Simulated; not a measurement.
# Cs2Y2Ag2Te6, PBE: a self-consistent calculation at fixed positions

Program: an electronic-structure code (development build), plane waves with its own PAW datasets. The cell is a known structure type with other elements put in, then strained and with its atoms displaced. It was generated, and needn't be a real material.

## Input

Lengths are in Å, energies in eV and positions fractional. Keys for the starting density, mixing and convergence are left out.

```yaml
crystal:
  lattice:
    - [4.636173, 0.010788, -0.000814]
    - [2.300188, -7.673782, -0.004454]
    - [0.00206, -0.006176, -11.673001]
  atoms:
    - { symbol: Cs, position: [0.746706, 0.492258, 0.751192] }
    - { symbol: Cs, position: [0.248442, 0.508018, 0.250792] }
    - { symbol: "Y", position: [0.999694, 0.007053, 0.002986] }
    - { symbol: "Y", position: [0.999515, 0.990753, 0.503037] }
    - { symbol: Ag, position: [0.466041, 0.071731, 0.756268] }
    - { symbol: Ag, position: [0.524581, 0.93543, 0.255657] }
    - { symbol: Te, position: [0.349408, 0.275651, 0.949838] }
    - { symbol: Te, position: [0.641027, 0.717578, 0.445066] }
    - { symbol: Te, position: [0.646376, 0.715684, 0.052872] }
    - { symbol: Te, position: [0.342714, 0.277275, 0.547847] }
    - { symbol: Te, position: [0.091077, 0.839831, 0.754958] }
    - { symbol: Te, position: [0.909921, 0.160864, 0.253448] }
kpoints:
  mp_grid: { grid: [4, 3, 2], shift: [0.0, 0.5, 0.0] }
magnetization:
  spin_polarized: false
scf:
  occupations: { method: fermi_dirac }
  lower_state_search: "off"
hamiltonian:
  pseudopotentials: { kind: paw }
  xc: pbe
basis:
  ecutwfc: 420
```

## Result

- Free energy: -76110.1575 eV per cell, -6342.5131 eV per atom (its zero depends on the PAW datasets)
- Energy extrapolated to zero smearing: -76110.0190 eV per cell
- Valence electrons: 174
- k-points at the start of the run: 14
- Spin: not polarised

Electrons near each atom are the smooth valence density's integral over a sphere (radii in Å: Cs 1.40, Y 1.40, Ag 1.40, Te 1.40). The spheres may overlap, only waves up to 11 Å⁻¹ are summed, and the values aren't ionic charges.

| Atom | Electrons |
|---|---|
| Cs 1 | 6.72 |
| Cs 2 | 6.72 |
| Y 3 | 8.69 |
| Y 4 | 8.69 |
| Ag 5 | 18.00 |
| Ag 6 | 18.00 |
| Te 7 | 14.14 |
| Te 8 | 14.13 |
| Te 9 | 14.08 |
| Te 10 | 14.09 |
| Te 11 | 14.13 |
| Te 12 | 14.13 |

Long-wave Fourier components of the smooth valence density, as its integral over the cell times exp(-iG·r), in electrons:

| h k l | d, Å | Re | Im |
|---|---|---|---|
| 0 0 1 | 11.673 | 0.24 | -0.90 |
| 0 1 0 | 7.679 | 40.9 | -0.85 |
| 0 1 1 | 6.418 | 8.83 | -0.48 |
| 0 1 -1 | 6.412 | -8.65 | -1.02 |
| 0 0 2 | 5.837 | -13.1 | 4.08 |
| 0 1 2 | 4.649 | -23.5 | 1.91 |
| 0 1 -2 | 4.644 | -23.4 | -2.52 |
| 1 0 0 | 4.444 | -24.5 | -1.88 |
| 1 1 0 | 4.433 | -26.2 | -1.99 |
| 1 0 1 | 4.153 | 20.6 | 0.86 |
| 1 0 -1 | 4.153 | -20.7 | -0.69 |
| 1 1 1 | 4.145 | -18.6 | 0.12 |
| 1 1 -1 | 4.143 | 18.9 | 0.09 |
| 0 0 3 | 3.891 | -0.55 | -1.14 |

This state isn't known to be the ground state.
